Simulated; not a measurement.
# PCuHf, PBE with spin-orbit coupling: a self-consistent calculation at fixed positions

Program: an electronic-structure code (development build), plane waves with its own PAW datasets. The cell is strained, with displaced atoms. It was generated, and needn't be a real material.

## Input

Lengths are in Å, energies in eV and positions fractional. Keys for the starting density, mixing and convergence are left out.

```yaml
crystal:
  lattice:
    - [1.919972, 3.312621, 0.038989]
    - [-1.92204, 3.313815, 0.031995]
    - [0.011341, 0.066453, 6.211971]
  atoms:
    - { symbol: P, position: [0.331098, 0.331866, 0.202001] }
    - { symbol: Cu, position: [0.37251, 0.303926, 0.662217] }
    - { symbol: Hf, position: [0.000275, 0.011181, 0.016646] }
kpoints:
  mp_grid: { grid: [5, 5, 3], shift: [0.5, 0.5, 0.0] }
magnetization:
  noncollinear: true
  spin_orbit: true
scf:
  occupations: { method: fermi_dirac }
hamiltonian:
  pseudopotentials: { kind: paw_fr }
  xc: pbe
basis:
  ecutwfc: 420
```

## Result

- Free energy: -23120.6625 eV per cell, -7706.8875 eV per atom (its zero depends on the PAW datasets)
- Energy extrapolated to zero smearing: -23120.6447 eV per cell
- Valence electrons: 50
- k-points at the start of the run: 38
- Spin: spinor wavefunctions, with every site's spin moment under 0.01 μB

Electrons near each atom are the smooth valence density's integral over a sphere (radii in Å: P 1.39, Cu 1.40, Hf 1.40). The spheres may overlap, only waves up to 11 Å⁻¹ are summed, and the values aren't ionic charges.

| Atom | Electrons |
|---|---|
| P 1 | 4.69 |
| Cu 2 | 18.06 |
| Hf 3 | 23.93 |

Long-wave Fourier components of the smooth valence density, as its integral over the cell times exp(-iG·r), in electrons:

| h k l | d, Å | Re | Im |
|---|---|---|---|
| 0 0 1 | 6.211 | 15.0 | 8.82 |
| 0 1 0 | 3.325 | 12.2 | -17.5 |
| 1 0 0 | 3.323 | 6.72 | -12.9 |
| 1 1 0 | 3.313 | 10.4 | 14.1 |
| 0 0 2 | 3.105 | 9.01 | -18.1 |
| 1 1 1 | 2.949 | 10.3 | -13.9 |
| 1 0 1 | 2.947 | 29.4 | -4.73 |
| 0 1 1 | 2.940 | 29.2 | 0.28 |
| 0 1 -1 | 2.922 | 9.07 | 10.4 |
| 1 0 -1 | 2.913 | 14.4 | 14.4 |
| 1 1 -1 | 2.897 | 29.5 | -0.96 |
| 1 1 2 | 2.290 | 26.8 | -4.23 |
| 1 0 2 | 2.285 | 9.52 | 9.59 |
| 0 1 2 | 2.278 | 4.69 | 5.90 |

This state isn't known to be the ground state.
